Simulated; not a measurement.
# Ti2Cd4Cl4O6, revPBE: a self-consistent calculation at fixed positions

Program: an electronic-structure code (development build), plane waves with its own PAW datasets. The cell is a known structure type with other elements put in, then strained and with its atoms displaced. It was generated, and needn't be a real material.

## Input

Lengths are in Å, energies in eV and positions fractional. Keys for the starting density, mixing and convergence are left out.

```yaml
crystal:
  lattice:
    - [6.168037, -0.02624, 0.034673]
    - [0.776541, 6.275664, -0.003723]
    - [2.829596, 2.528105, 6.653215]
  atoms:
    - { symbol: Ti, position: [0.228424, 0.2223, 0.756417] }
    - { symbol: Ti, position: [0.782075, 0.740496, 0.245936] }
    - { symbol: Cd, position: [0.716145, 0.544915, 0.745368] }
    - { symbol: Cd, position: [0.270357, 0.421596, 0.294836] }
    - { symbol: Cd, position: [0.238125, 0.810924, 0.556189] }
    - { symbol: Cd, position: [0.730758, 0.181035, 0.452362] }
    - { symbol: Cl, position: [0.134668, 0.069667, 0.242262] }
    - { symbol: Cl, position: [0.83691, 0.94319, 0.758819] }
    - { symbol: Cl, position: [0.690035, 0.304561, 0.08302] }
    - { symbol: Cl, position: [0.298218, 0.690939, 0.921673] }
    - { symbol: O, position: [0.517146, 0.349667, 0.706166] }
    - { symbol: O, position: [0.486473, 0.672241, 0.289223] }
    - { symbol: O, position: [0.340256, 0.156519, 0.524729] }
    - { symbol: O, position: [0.668409, 0.830631, 0.475591] }
    - { symbol: O, position: [0.107848, 0.488987, 0.651271] }
    - { symbol: O, position: [0.899989, 0.490163, 0.355585] }
kpoints:
  mp_grid: { grid: [3, 3, 3], shift: [0.0, 0.5, 0.0] }
magnetization:
  spin_polarized: false
scf:
  occupations: { method: fermi_dirac }
  lower_state_search: "off"
hamiltonian:
  pseudopotentials: { kind: paw }
  xc: revpbe
basis:
  ecutwfc: 420
```

## Result

- Free energy: -45795.6308 eV per cell, -2862.2269 eV per atom (its zero depends on the PAW datasets)
- Energy extrapolated to zero smearing: -45795.6308 eV per cell
- Valence electrons: 168
- k-points at the start of the run: 14
- Spin: not polarised

Electrons near each atom are the smooth valence density's integral over a sphere (radii in Å: Ti 1.40, Cd 1.40, Cl 1.28, O 0.95). The spheres may overlap, only waves up to 11 Å⁻¹ are summed, and the values aren't ionic charges.

| Atom | Electrons |
|---|---|
| Ti 1 | 11.80 |
| Ti 2 | 12.08 |
| Cd 3 | 18.89 |
| Cd 4 | 18.85 |
| Cd 5 | 18.78 |
| Cd 6 | 18.86 |
| Cl 7 | 6.28 |
| Cl 8 | 6.28 |
| Cl 9 | 6.31 |
| Cl 10 | 6.26 |
| O 11 | 5.68 |
| O 12 | 5.68 |
| O 13 | 5.76 |
| O 14 | 5.67 |
| O 15 | 5.75 |
| O 16 | 5.81 |

Long-wave Fourier components of the smooth valence density, as its integral over the cell times exp(-iG·r), in electrons:

| h k l | d, Å | Re | Im |
|---|---|---|---|
| 0 0 1 | 6.641 | -49.1 | 1.56 |
| 0 1 0 | 5.867 | -22.1 | -3.49 |
| 1 0 0 | 5.722 | -8.74 | 0.15 |
| 0 1 1 | 5.468 | -11.2 | 2.01 |
| 1 0 1 | 5.388 | 0.65 | 1.84 |
| 1 1 1 | 4.632 | 12.0 | -0.66 |
| 1 -1 0 | 4.145 | 6.63 | -4.12 |
| 1 1 0 | 4.049 | 4.30 | 0.71 |
| 0 1 -1 | 3.779 | -5.93 | 2.15 |
| 1 0 -1 | 3.727 | 2.84 | 4.50 |
| 1 1 2 | 3.590 | 25.7 | 2.28 |
| 1 -1 1 | 3.527 | 41.5 | -2.48 |
| 1 -1 -1 | 3.506 | -7.38 | 0.00 |
| 0 1 2 | 3.467 | 43.3 | -4.36 |

This state isn't known to be the ground state.
